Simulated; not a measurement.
# Sb4Yb4, r2SCAN: a self-consistent calculation at fixed positions

Program: an electronic-structure code (development build), plane waves with its own PAW datasets. The cell is a known structure type with other elements put in, then strained and with its atoms displaced. It was generated, and needn't be a real material.

## Input

Lengths are in Å, energies in eV and positions fractional. Keys for the starting density, mixing and convergence are left out.

```yaml
crystal:
  lattice:
    - [8.352481, -0.051661, -0.154014]
    - [-0.025413, 4.239585, -0.031753]
    - [-0.1119, -0.046898, 6.337533]
  atoms:
    - { symbol: Sb, position: [0.035679, 0.282049, 0.601591] }
    - { symbol: Sb, position: [0.482852, 0.776789, 0.10121] }
    - { symbol: Sb, position: [0.546762, 0.334566, 0.86619] }
    - { symbol: Sb, position: [0.979807, 0.682706, 0.363956] }
    - { symbol: Yb, position: [0.188516, 0.349463, 0.178088] }
    - { symbol: Yb, position: [0.341032, 0.752907, 0.613736] }
    - { symbol: Yb, position: [0.679658, 0.240276, 0.384228] }
    - { symbol: Yb, position: [0.80227, 0.771487, 0.84024] }
kpoints:
  mp_grid: { grid: [2, 4, 3], shift: [0.0, 0.5, 0.0] }
magnetization:
  spin_polarized: false
scf:
  occupations: { method: methfessel_paxton, width: 0.0167 }
  lower_state_search: standard
hamiltonian:
  pseudopotentials: { kind: paw }
  xc: r2scan
basis:
  ecutwfc: 500
```

## Result

- Free energy: -81221.4058 eV per cell, -10152.6757 eV per atom (its zero depends on the PAW datasets)
- Energy extrapolated to zero smearing: -81221.4059 eV per cell
- Valence electrons: 156
- k-points at the start of the run: 12
- Spin: not polarised

Electrons near each atom are the smooth valence density's integral over a sphere (radii in Å: Sb 1.40, Yb 1.40). The spheres may overlap, only waves up to 11 Å⁻¹ are summed, and the values aren't ionic charges.

| Atom | Electrons |
|---|---|
| Sb 1 | 13.51 |
| Sb 2 | 13.44 |
| Sb 3 | 13.50 |
| Sb 4 | 13.62 |
| Yb 5 | 22.19 |
| Yb 6 | 22.05 |
| Yb 7 | 22.05 |
| Yb 8 | 22.08 |

Long-wave Fourier components of the smooth valence density, as the integral over the cell of the density times exp(-iG·r), in electrons:

| h k l | d, Å | Re | Im |
|---|---|---|---|
| 1 0 0 | 8.348 | -5.90 | 3.08 |
| 0 0 1 | 6.334 | -11.3 | -1.52 |
| 1 0 -1 | 5.136 | -2.65 | 10.2 |
| 1 0 1 | 4.960 | -23.4 | -2.58 |
| 0 1 0 | 4.239 | -18.0 | 4.16 |
| 2 0 0 | 4.174 | -8.15 | -4.93 |
| 1 -1 0 | 3.799 | -8.21 | 15.4 |
| 1 1 0 | 3.761 | -5.76 | 7.25 |
| 0 1 -1 | 3.548 | 24.4 | -0.93 |
| 2 0 -1 | 3.545 | 31.1 | -2.38 |
| 0 1 1 | 3.498 | -28.5 | 15.2 |
| 2 0 1 | 3.429 | -29.4 | -0.97 |
| 1 1 -1 | 3.277 | -37.0 | -3.24 |
| 1 -1 -1 | 3.262 | 31.4 | -10.6 |

This state isn't known to be the ground state.
